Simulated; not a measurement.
# V2Ca2Pb2, PBE: a self-consistent calculation at fixed positions

Program: an electronic-structure code (development build), plane waves with its own PAW datasets. The cell is a known structure type with other elements put in, then strained and with its atoms displaced. It was generated, and needn't be a real material.

## Input

Lengths are in Å, energies in eV and positions fractional. Keys for the starting density, mixing and convergence are left out.

```yaml
crystal:
  lattice:
    - [4.581823, -0.010157, 0.01138]
    - [-2.299708, 3.92039, -0.00183]
    - [0.017079, 0.00669, 6.84647]
  atoms:
    - { symbol: V, position: [0.309612, 0.67755, 0.260246] }
    - { symbol: V, position: [0.673081, 0.378, 0.735727] }
    - { symbol: Ca, position: [0.000299, 0.995528, 0.998415] }
    - { symbol: Ca, position: [0.005186, 0.010604, 0.488711] }
    - { symbol: Pb, position: [0.333379, 0.65785, 0.756767] }
    - { symbol: Pb, position: [0.670152, 0.340158, 0.251573] }
kpoints:
  mp_grid: { grid: [5, 5, 3], shift: [0.0, 0.0, 0.5] }
magnetization:
  spin_polarized: false
scf:
  occupations: { method: fermi_dirac }
  lower_state_search: "off"
hamiltonian:
  pseudopotentials: { kind: paw }
  xc: pbe
basis:
  ecutwfc: 420
```

## Result

- Free energy: -33267.3413 eV per cell, -5544.5569 eV per atom (its zero depends on the PAW datasets)
- Energy extrapolated to zero smearing: -33267.1234 eV per cell
- Valence electrons: 74
- k-points at the start of the run: 38
- Spin: not polarised

Electrons near each atom are the smooth valence density's integral over a sphere (radii in Å: V 1.40, Ca 1.40, Pb 1.40). The spheres may overlap, only waves up to 11 Å⁻¹ are summed, and the values aren't ionic charges.

| Atom | Electrons |
|---|---|
| V 1 | 12.19 |
| V 2 | 12.19 |
| Ca 3 | 8.70 |
| Ca 4 | 8.73 |
| Pb 5 | 12.44 |
| Pb 6 | 12.45 |

Long-wave Fourier components of the smooth valence density, as its integral over the cell times exp(-iG·r), in electrons:

| h k l | d, Å | Re | Im |
|---|---|---|---|
| 0 0 1 | 6.846 | -1.40 | -0.57 |
| 1 -1 0 | 3.962 | -4.50 | -2.06 |
| 1 0 0 | 3.947 | -3.72 | -0.60 |
| 0 1 0 | 3.915 | -7.96 | 1.72 |
| 1 -1 1 | 3.434 | 0.83 | 3.88 |
| 1 0 1 | 3.427 | -1.18 | -1.82 |
| 1 -1 -1 | 3.425 | 0.19 | -3.18 |
| 0 0 2 | 3.423 | -22.7 | 1.46 |
| 1 0 -1 | 3.412 | 2.13 | 1.08 |
| 0 1 1 | 3.402 | 0.80 | -2.02 |
| 0 1 -1 | 3.396 | 0.63 | 4.02 |
| 1 -1 2 | 2.595 | 20.4 | 1.76 |
| 1 0 2 | 2.593 | 24.5 | 0.87 |
| 1 -1 -2 | 2.586 | 25.0 | 1.33 |

This state isn't known to be the ground state.
